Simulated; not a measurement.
# N2H8Li2, a composed functional: a self-consistent calculation at fixed positions

Program: an electronic-structure code (development build), plane waves with its own PAW datasets. The cell is a known structure type with other elements put in, then strained and with its atoms displaced. It was generated, and needn't be a real material.

## Input

Lengths are in Å, energies in eV and positions fractional. Keys for the starting density, mixing and convergence are left out.

```yaml
crystal:
  lattice:
    - [4.391185, -0.017754, -0.005889]
    - [-2.210968, 3.840467, -0.006248]
    - [-0.009503, -0.017127, 7.127552]
  atoms:
    - { symbol: "N", position: [0.332866, 0.669798, 0.373069] }
    - { symbol: "N", position: [0.668348, 0.33634, 0.870644] }
    - { symbol: H, position: [0.33866, 0.66822, 0.230153] }
    - { symbol: H, position: [0.662481, 0.328893, 0.731424] }
    - { symbol: H, position: [0.459287, 0.545068, 0.420694] }
    - { symbol: H, position: [0.92264, 0.464697, 0.917559] }
    - { symbol: H, position: [0.459818, 0.917806, 0.421239] }
    - { symbol: H, position: [0.539258, 0.452057, 0.922652] }
    - { symbol: H, position: [0.091698, 0.545498, 0.419661] }
    - { symbol: H, position: [0.537673, 0.083478, 0.922886] }
    - { symbol: Li, position: [0.338941, 0.67197, 0.002089] }
    - { symbol: Li, position: [0.668094, 0.3355, 0.500611] }
kpoints:
  mp_grid: { grid: [5, 5, 3], shift: [0.0, 0.0, 0.0] }
magnetization:
  spin_polarized: false
scf:
  occupations: { method: fermi_dirac }
  lower_state_search: "off"
hamiltonian:
  pseudopotentials: { kind: paw }
  xc:
    exchange: { pbe: { weight: 1.0, kappa: 0.733, mu: 0.2167 } }
    correlation: pbe
basis:
  ecutwfc: 420
```

## Result

- Free energy: -1296.1888 eV per cell, -108.0157 eV per atom (its zero depends on the PAW datasets)
- Energy extrapolated to zero smearing: -1296.1624 eV per cell
- Valence electrons: 24
- k-points at the start of the run: 38
- Spin: not polarised

Electrons near each atom are the smooth valence density's integral over a sphere (radii in Å: N 1.02, H 0.66, Li 1.40). The spheres may overlap, only waves up to 11 Å⁻¹ are summed, and the values aren't ionic charges.

| Atom | Electrons |
|---|---|
| N 1 | 5.70 |
| N 2 | 5.67 |
| H 3 | 0.97 |
| H 4 | 1.02 |
| H 5 | 0.97 |
| H 6 | 0.96 |
| H 7 | 0.98 |
| H 8 | 0.99 |
| H 9 | 1.05 |
| H 10 | 0.93 |
| Li 11 | 2.96 |
| Li 12 | 2.93 |

Long-wave Fourier components of the smooth valence density, as its integral over the cell times exp(-iG·r), in electrons:

| h k l | d, Å | Re | Im |
|---|---|---|---|
| 0 0 1 | 7.128 | -0.03 | 0.02 |
| 0 1 0 | 3.832 | -7.81 | 0.14 |
| 1 -1 0 | 3.823 | -7.91 | -0.06 |
| 1 0 0 | 3.797 | -7.92 | -0.03 |
| 0 0 2 | 3.564 | 4.47 | 10.2 |
| 0 1 -1 | 3.382 | -6.19 | -1.92 |
| 1 -1 1 | 3.369 | 6.25 | -2.02 |
| 1 -1 -1 | 3.369 | -6.12 | -2.08 |
| 0 1 1 | 3.368 | 6.19 | -2.11 |
| 1 0 -1 | 3.357 | 6.12 | 1.99 |
| 1 0 1 | 3.344 | -6.16 | 2.07 |
| 0 1 -2 | 2.616 | -1.53 | 3.93 |
| 1 -1 2 | 2.607 | -1.54 | -3.77 |
| 1 -1 -2 | 2.607 | -1.70 | 3.91 |

This state isn't known to be the ground state.
